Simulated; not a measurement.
# Be4Tb4, PBE: a self-consistent calculation at fixed positions

Program: an electronic-structure code (development build), plane waves with its own PAW datasets. The cell is a known structure type with other elements put in, at an estimated volume. It was generated, and needn't be a real material.

## Input

Lengths are in Å, energies in eV and positions fractional. Keys for the starting density, mixing and convergence are left out.

```yaml
crystal:
  lattice:
    - [3.6575063, 0.0, 0.0]
    - [-1.82875366, 3.16749938, 0.0]
    - [0.0, 0.0, 11.70496195]
  atoms:
    - { symbol: Be, position: [0.33333, 0.66667, 0.0] }
    - { symbol: Be, position: [0.33333, 0.66667, 0.5] }
    - { symbol: Be, position: [0.66666, 0.33333, 0.25] }
    - { symbol: Be, position: [0.66666, 0.33333, 0.75] }
    - { symbol: Tb, position: [0.33333, 0.66667, 0.1925], spin: 6.0 }
    - { symbol: Tb, position: [0.33333, 0.66667, 0.6925], spin: -6.0 }
    - { symbol: Tb, position: [0.66666, 0.33333, 0.4425], spin: 6.0 }
    - { symbol: Tb, position: [0.66666, 0.33333, 0.9425], spin: -6.0 }
kpoints:
  mp_grid: { grid: [6, 6, 2], shift: [0.0, 0.0, 0.5] }
magnetization:
  spin_polarized: true
scf:
  occupations: { method: fermi_dirac }
hamiltonian:
  pseudopotentials: { kind: paw }
  xc: pbe
basis:
  ecutwfc: 420
```

## Result

- Free energy: -40128.7873 eV per cell, -5016.0984 eV per atom (its zero depends on the PAW datasets)
- Energy extrapolated to zero smearing: -40128.4457 eV per cell
- Valence electrons: 84
- k-points at the start of the run: 10
- Spin: collinear
- Total spin moment of the cell: about 0.0 μB

Electrons near each atom are the smooth valence density's integral over a sphere (radii in Å: Be 1.31, Tb 1.40). The spheres may overlap, only waves up to 11 Å⁻¹ are summed, and the values aren't ionic charges. The spin moments are the program's own, from other spheres that don't overlap.

| Atom | Electrons | Spin moment, μB |
|---|---|---|
| Be 1 | 2.75 | 0.06 |
| Be 2 | 2.75 | -0.06 |
| Be 3 | 2.75 | -0.07 |
| Be 4 | 2.75 | 0.07 |
| Tb 5 | 17.26 | 5.87 |
| Tb 6 | 17.26 | -5.87 |
| Tb 7 | 17.26 | 5.85 |
| Tb 8 | 17.26 | -5.85 |

Long-wave Fourier components of the smooth valence density, as its integral over the cell times exp(-iG·r), in electrons:

| h k l | d, Å | Re | Im |
|---|---|---|---|
| 0 1 0 | 3.167 | -25.5 | 0.00 |
| 1 0 0 | 3.167 | -25.5 | 0.00 |
| 1 -1 0 | 3.167 | -25.5 | 0.00 |
| 0 0 4 | 2.926 | 8.26 | 44.6 |
| 0 1 2 | 2.786 | 24.7 | -26.2 |
| 0 1 -2 | 2.786 | -24.7 | -26.2 |
| 1 0 2 | 2.786 | -24.7 | 26.2 |
| 1 0 -2 | 2.786 | 24.7 | 26.2 |
| 1 -1 2 | 2.786 | 24.7 | -26.2 |
| 1 -1 -2 | 2.786 | -24.7 | -26.2 |
| 0 1 4 | 2.149 | -2.30 | -16.7 |
| 0 1 -4 | 2.149 | -2.30 | 16.7 |
| 1 0 4 | 2.149 | -2.30 | -16.7 |
| 1 0 -4 | 2.149 | -2.30 | 16.7 |

A later search on this cell and these settings reached a state 3.9 meV per atom lower, so the state above isn't the ground state. An open f shell has many self-consistent states, and a run often ends in a higher one.
